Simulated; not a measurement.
# O6Zn2B2Na4, PBE: a self-consistent calculation at fixed positions

Program: an electronic-structure code (development build), plane waves with its own PAW datasets. The cell is a crystal's, with a point defect. It was generated, and needn't be a real material.

## Input

Lengths are in Å, energies in eV and positions fractional. Keys for the starting density, mixing and convergence are left out.

```yaml
crystal:
  lattice:
    - [5.500512, -0.075984, -0.108158]
    - [-0.070371, 5.224453, 0.063635]
    - [-0.097859, 0.062167, 5.331168]
  atoms:
    - { symbol: O, position: [0.254315, 0.956962, 0.659887] }
    - { symbol: O, position: [0.254151, 0.536167, 0.654456] }
    - { symbol: O, position: [0.737428, 0.053482, 0.345238] }
    - { symbol: O, position: [0.754851, 0.458175, 0.342637] }
    - { symbol: Zn, position: [0.760212, 0.751358, 0.877793] }
    - { symbol: Zn, position: [0.252198, 0.243782, 0.102817] }
    - { symbol: B, position: [0.25437, 0.750499, 0.027557] }
    - { symbol: O, position: [0.748769, 0.239051, 0.973594] }
    - { symbol: Na, position: [0.481147, 0.74947, 0.374579] }
    - { symbol: Na, position: [0.016392, 0.738873, 0.35809] }
    - { symbol: Na, position: [0.989458, 0.24689, 0.640247] }
    - { symbol: Na, position: [0.519959, 0.247067, 0.642158] }
    - { symbol: O, position: [0.257639, 0.759904, 0.790276] }
    - { symbol: B, position: [0.758163, 0.261405, 0.218042] }
kpoints:
  mp_grid: { grid: [4, 4, 4], shift: [0.0, 0.5, 0.0] }
magnetization:
  spin_polarized: false
scf:
  occupations: { method: fermi_dirac }
  lower_state_search: "off"
hamiltonian:
  pseudopotentials: { kind: paw }
  xc: pbe
basis:
  ecutwfc: 420
```

## Result

- Free energy: -16290.5312 eV per cell, -1163.6094 eV per atom (its zero depends on the PAW datasets)
- Energy extrapolated to zero smearing: -16290.4939 eV per cell
- Valence electrons: 102
- k-points at the start of the run: 32
- Spin: not polarised

Electrons near each atom are the smooth valence density's integral over a sphere (radii in Å: O 0.95, Zn 1.40, B 1.15, Na 1.40). The spheres may overlap, only waves up to 11 Å⁻¹ are summed, and the values aren't ionic charges.

| Atom | Electrons |
|---|---|
| O 1 | 6.18 |
| O 2 | 5.83 |
| O 3 | 6.01 |
| O 4 | 6.05 |
| Zn 5 | 10.97 |
| Zn 6 | 10.93 |
| B 7 | 3.93 |
| O 8 | 5.89 |
| Na 9 | 8.88 |
| Na 10 | 8.88 |
| Na 11 | 8.83 |
| Na 12 | 8.85 |
| O 13 | 6.57 |
| B 14 | 6.95 |

Long-wave Fourier components of the smooth valence density, as its integral over the cell times exp(-iG·r), in electrons:

| h k l | d, Å | Re | Im |
|---|---|---|---|
| 1 0 0 | 5.496 | -0.21 | 0.48 |
| 0 0 1 | 5.327 | -7.43 | 4.57 |
| 0 1 0 | 5.222 | 0.58 | -0.76 |
| 1 0 -1 | 3.899 | -6.28 | 1.84 |
| 1 -1 0 | 3.837 | -4.01 | -0.73 |
| 0 1 1 | 3.773 | 1.69 | -2.23 |
| 1 0 1 | 3.755 | 8.06 | 1.19 |
| 1 1 0 | 3.736 | 1.84 | 0.12 |
| 0 1 -1 | 3.687 | 0.35 | -4.33 |
| 1 -1 -1 | 3.179 | 11.5 | -0.18 |
| 1 1 -1 | 3.072 | -9.85 | -1.76 |
| 1 -1 1 | 3.052 | 10.2 | -2.28 |
| 1 1 1 | 3.046 | -9.56 | 3.40 |
| 2 0 0 | 2.748 | -18.1 | 1.21 |

This state isn't known to be the ground state.
